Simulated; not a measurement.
# Nb5Ni4P4, PBE: a self-consistent calculation at fixed positions

Program: an electronic-structure code (development build), plane waves with its own PAW datasets. The cell is strained, with displaced atoms. It was generated, and needn't be a real material.

## Input

Lengths are in Å, energies in eV and positions fractional. Keys for the starting density, mixing and convergence are left out.

```yaml
crystal:
  lattice:
    - [-0.009045, 0.00136, 3.429825]
    - [4.86832, -4.700056, 1.700253]
    - [4.882912, 4.705602, -1.725741]
  atoms:
    - { symbol: Nb, position: [0.485665, 0.999272, 0.995777] }
    - { symbol: Nb, position: [0.14127, 0.045321, 0.334669] }
    - { symbol: Nb, position: [0.193437, 0.680688, 0.06693] }
    - { symbol: Nb, position: [0.881517, 0.939061, 0.677377] }
    - { symbol: Nb, position: [0.778383, 0.325302, 0.920291] }
    - { symbol: Ni, position: [0.385252, 0.69392, 0.460958] }
    - { symbol: Ni, position: [0.060132, 0.533167, 0.689411] }
    - { symbol: Ni, position: [0.595128, 0.317988, 0.507611] }
    - { symbol: Ni, position: [0.927043, 0.476442, 0.30916] }
    - { symbol: P, position: [0.223694, 0.205776, 0.664552] }
    - { symbol: P, position: [0.449686, 0.308958, 0.196283] }
    - { symbol: P, position: [0.7271, 0.790355, 0.314479] }
    - { symbol: P, position: [0.56951, 0.686165, 0.811559] }
kpoints:
  mp_grid: { grid: [6, 3, 3], shift: [0.0, 0.0, 0.5] }
magnetization:
  spin_polarized: false
scf:
  occupations: { method: fermi_dirac }
  lower_state_search: "off"
hamiltonian:
  pseudopotentials: { kind: paw }
  xc: pbe
basis:
  ecutwfc: 420
```

## Result

- Free energy: -49151.9336 eV per cell, -3780.9180 eV per atom (its zero depends on the PAW datasets)
- Energy extrapolated to zero smearing: -49151.8392 eV per cell
- Valence electrons: 157
- k-points at the start of the run: 28
- Spin: not polarised

Electrons near each atom are the smooth valence density's integral over a sphere (radii in Å: Nb 1.40, Ni 1.38, P 1.39). The spheres may overlap, only waves up to 11 Å⁻¹ are summed, and the values aren't ionic charges.

| Atom | Electrons |
|---|---|
| Nb 1 | 11.92 |
| Nb 2 | 11.83 |
| Nb 3 | 11.87 |
| Nb 4 | 11.77 |
| Nb 5 | 11.71 |
| Ni 6 | 18.78 |
| Ni 7 | 18.54 |
| Ni 8 | 18.72 |
| Ni 9 | 18.61 |
| P 10 | 5.72 |
| P 11 | 5.62 |
| P 12 | 6.14 |
| P 13 | 5.71 |

Long-wave Fourier components of the smooth valence density, as its integral over the cell times exp(-iG·r), in electrons:

| h k l | d, Å | Re | Im |
|---|---|---|---|
| 0 0 1 | 6.774 | -25.8 | -2.17 |
| 0 1 0 | 6.766 | -24.4 | 2.77 |
| 0 1 1 | 4.876 | 16.4 | 1.47 |
| 0 1 -1 | 4.704 | 13.9 | -0.64 |
| 0 0 2 | 3.387 | 8.65 | 6.89 |
| 0 2 0 | 3.383 | 9.83 | 1.34 |
| 1 0 -1 | 3.241 | 7.93 | -2.17 |
| 1 1 0 | 3.230 | 6.97 | -0.40 |
| 1 0 0 | 3.223 | 6.29 | -1.14 |
| 1 1 -1 | 3.221 | 5.42 | 1.76 |
| 0 1 2 | 3.073 | 11.1 | -2.86 |
| 0 2 1 | 3.071 | 2.34 | 0.17 |
| 0 1 -2 | 2.986 | 2.09 | -0.45 |
| 0 2 -1 | 2.984 | 6.39 | -2.40 |

This state isn't known to be the ground state.
